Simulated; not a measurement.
# FeTi2N4, r2SCAN0: a self-consistent calculation at fixed positions

Program: an electronic-structure code (development build), plane waves with its own PAW datasets. The cell is a known structure type with other elements put in, at an estimated volume. It was generated, and needn't be a real material.

## Input

Lengths are in Å, energies in eV and positions fractional. Keys for the starting density, mixing and convergence are left out.

```yaml
crystal:
  lattice:
    - [0.0, 2.856562, 0.0]
    - [4.947662, 0.0, 0.0]
    - [-2.465163, 1.428281, -4.965108]
  atoms:
    - { symbol: Fe, position: [0.0, 0.0, 0.0] }
    - { symbol: Ti, position: [0.25, 0.75, 0.5] }
    - { symbol: Ti, position: [0.75, 0.25, 0.5] }
    - { symbol: "N", position: [0.375, 0.95833, 0.25] }
    - { symbol: "N", position: [0.625, 0.04167, 0.75] }
    - { symbol: "N", position: [0.875, 0.45833, 0.25] }
    - { symbol: "N", position: [0.125, 0.54167, 0.75] }
kpoints:
  mp_grid: { grid: [4, 3, 2], shift: [0, 0, 0] }
magnetization:
  spin_polarized: false
scf:
  occupations: { method: fermi_dirac, width: 0.0216 }
hamiltonian:
  pseudopotentials: { kind: paw }
  xc: r2scan0
basis:
  ecutwfc: 500
```

## Result

The hybrid ran on the mesh above. Its free energy and density were then corrected to a 7×4×4 mesh, by adding the change that an r2SCAN run showed between the two meshes.

- Free energy: -11029.3469 eV per cell, -1575.6210 eV per atom (its zero depends on the PAW datasets)
- Valence electrons: 60
- k-points at the start of the run: 14
- Spin: not polarised

Electrons near each atom are the smooth valence density's integral over a sphere (radii in Å: Fe 1.40, Ti 1.40, N 1.02). The spheres may overlap, only waves up to 11 Å⁻¹ are summed, and the values aren't ionic charges.

| Atom | Electrons |
|---|---|
| Fe 1 | 16.23 |
| Ti 2 | 11.84 |
| Ti 3 | 11.84 |
| N 4 | 4.96 |
| N 5 | 4.96 |
| N 6 | 4.83 |
| N 7 | 4.83 |

Long-wave Fourier components of the smooth valence density, as its integral over the cell times exp(-iG·r), in electrons:

| h k l | d, Å | Re | Im |
|---|---|---|---|
| 0 0 1 | 4.965 | -5.28 | 0.00 |
| 0 1 0 | 4.431 | 13.3 | 0.00 |
| 0 1 -1 | 4.425 | 13.3 | 0.00 |
| 0 1 1 | 2.753 | 10.7 | 0.00 |
| 0 1 -2 | 2.749 | 10.6 | 0.00 |
| 1 0 0 | 2.745 | 10.7 | 0.00 |
| 1 0 1 | 2.745 | 10.7 | 0.00 |
| 0 0 2 | 2.483 | 10.8 | 0.00 |
| 1 1 0 | 2.474 | 16.5 | 0.00 |
| 1 -1 1 | 2.474 | 16.5 | 0.00 |
| 0 2 -1 | 2.474 | 16.5 | 0.00 |
| 0 2 0 | 2.216 | 6.80 | 0.00 |
| 1 1 1 | 2.215 | -9.91 | 0.00 |
| 1 -1 0 | 2.215 | -9.91 | 0.00 |

This state isn't known to be the ground state.
